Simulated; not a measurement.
# H4K2N2, a composed functional: a self-consistent calculation at fixed positions

Program: an electronic-structure code (development build), plane waves with its own PAW datasets. The cell matches entry 1537494 of the Crystallography Open Database, at 1.026 times its volume per atom.

## Input

Lengths are in Å, energies in eV and positions fractional. Keys for the starting density, mixing and convergence are left out.

```yaml
crystal:
  lattice:
    - [4.625576, 0.0, 0.0]
    - [0.0, 3.93769, 0.0]
    - [-0.634297, 0.0, 6.244567]
  atoms:
    - { symbol: H, position: [0.29, 0.04, 0.88] }
    - { symbol: H, position: [0.71, 0.54, 0.12] }
    - { symbol: H, position: [0.71, 0.96, 0.12] }
    - { symbol: H, position: [0.29, 0.46, 0.88] }
    - { symbol: K, position: [0.228, 0.25, 0.295] }
    - { symbol: K, position: [0.772, 0.75, 0.705] }
    - { symbol: "N", position: [0.289, 0.25, 0.778] }
    - { symbol: "N", position: [0.711, 0.75, 0.222] }
kpoints:
  mp_grid: { grid: [4, 5, 3], shift: [0.0, 0.0, 0.5] }
magnetization:
  spin_polarized: false
scf:
  occupations: { method: fermi_dirac }
  lower_state_search: "off"
hamiltonian:
  pseudopotentials: { kind: paw }
  xc: { exchange: r2scan, correlation: pbesol }
basis:
  ecutwfc: 500
```

## Result

- Free energy: -3931.2603 eV per cell, -491.4075 eV per atom (its zero depends on the PAW datasets)
- Energy extrapolated to zero smearing: -3931.2603 eV per cell
- Valence electrons: 32
- k-points at the start of the run: 21
- Spin: not polarised

Electrons near each atom are the smooth valence density's integral over a sphere (radii in Å: H 0.66, K 1.40, N 1.02). The spheres may overlap, only waves up to 11 Å⁻¹ are summed, and the values aren't ionic charges.

| Atom | Electrons |
|---|---|
| H 1 | 0.94 |
| H 2 | 0.94 |
| H 3 | 0.94 |
| H 4 | 0.94 |
| K 5 | 7.83 |
| K 6 | 7.83 |
| N 7 | 5.15 |
| N 8 | 5.15 |

Long-wave Fourier components of the smooth valence density, as its integral over the cell times exp(-iG·r), in electrons:

| h k l | d, Å | Re | Im |
|---|---|---|---|
| 0 0 1 | 6.245 | -0.10 | 0.00 |
| 1 0 0 | 4.602 | -1.08 | 0.00 |
| 1 0 -1 | 3.897 | 0.49 | 0.00 |
| 1 0 1 | 3.538 | -2.94 | 0.00 |
| 0 1 1 | 3.331 | -2.29 | 0.00 |
| 0 1 -1 | 3.331 | 2.29 | 0.00 |
| 0 0 2 | 3.122 | -15.8 | 0.00 |
| 1 1 0 | 2.992 | -17.6 | 0.00 |
| 1 -1 0 | 2.992 | 17.6 | 0.00 |
| 1 1 -1 | 2.770 | 4.06 | 0.00 |
| 1 -1 -1 | 2.770 | -4.06 | 0.00 |
| 1 0 -2 | 2.714 | -8.59 | 0.00 |
| 1 1 1 | 2.632 | -1.67 | 0.00 |
| 1 -1 1 | 2.632 | 1.67 | 0.00 |

This state isn't known to be the ground state.
